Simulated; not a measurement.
# CrS2Li, B3LYP: a self-consistent calculation at fixed positions

Program: an electronic-structure code (development build), plane waves with its own PAW datasets. The cell matches entry 4344371 of the Crystallography Open Database, at 1.015 times its volume per atom.

## Input

Lengths are in Å, energies in eV and positions fractional. Keys for the starting density, mixing and convergence are left out.

```yaml
crystal:
  lattice:
    - [3.47366636, 0.0, 0.0]
    - [-1.73683318, 3.00827949, 0.0]
    - [0.0, 0.0, 6.05077299]
  atoms:
    - { symbol: Cr, position: [0.0, 0.0, 0.0], spin: 3.0 }
    - { symbol: S, position: [0.3333, 0.6667, 0.2247], spin: 0.0 }
    - { symbol: S, position: [0.6667, 0.3333, 0.7753], spin: 0.0 }
    - { symbol: Li, position: [0.0, 0.0, 0.5], spin: 0.0 }
kpoints:
  mp_grid: { grid: [4, 4, 2], shift: [0, 0, 0] }
magnetization:
  spin_polarized: true
scf:
  occupations: { method: fermi_dirac, width: 0.0156 }
hamiltonian:
  pseudopotentials: { kind: paw }
  xc: b3lyp
basis:
  ecutwfc: 420
```

## Result

The hybrid ran on the mesh above. Its free energy and density were then corrected to a 6×6×3 mesh, by adding the change that a BLYP run showed between the two meshes.

- Free energy: -5407.1333 eV per cell, -1351.7833 eV per atom (its zero depends on the PAW datasets)
- Valence electrons: 29
- k-points at the start of the run: 14
- Spin: collinear
- Total spin moment of the cell: about 3.0 μB

Electrons near each atom are the smooth valence density's integral over a sphere (radii in Å: Cr 1.40, S 1.32, Li 1.40). The spheres may overlap, only waves up to 11 Å⁻¹ are summed, and the values aren't ionic charges. The spin moments are the program's own, from other spheres that don't overlap.

| Atom | Electrons | Spin moment, μB |
|---|---|---|
| Cr 1 | 13.35 | 2.81 |
| S 2 | 5.50 | -0.05 |
| S 3 | 5.50 | -0.05 |
| Li 4 | 2.72 | 0.00 |

Long-wave Fourier components of the smooth valence density, as its integral over the cell times exp(-iG·r), in electrons:

| h k l | d, Å | Re | Im |
|---|---|---|---|
| 0 0 1 | 6.051 | 11.5 | 0.00 |
| 0 0 2 | 3.025 | 6.03 | 0.00 |
| 1 -1 0 | 3.008 | 8.49 | 0.00 |
| 0 1 0 | 3.008 | 8.49 | 0.00 |
| 1 0 0 | 3.008 | 8.49 | 0.00 |
| 1 -1 1 | 2.694 | 10.3 | 0.00 |
| 1 -1 -1 | 2.694 | 2.83 | 0.00 |
| 0 1 1 | 2.694 | 10.3 | 0.00 |
| 0 1 -1 | 2.694 | 2.83 | 0.00 |
| 1 0 1 | 2.694 | 2.83 | 0.00 |
| 1 0 -1 | 2.694 | 10.3 | 0.00 |
| 1 -1 2 | 2.133 | 10.2 | 0.00 |
| 1 -1 -2 | 2.133 | 9.01 | 0.00 |
| 0 1 2 | 2.133 | 10.2 | 0.00 |

This state isn't known to be the ground state. A hybrid can settle in a wrong state on a partly filled d or f shell, so these values are doubtful.
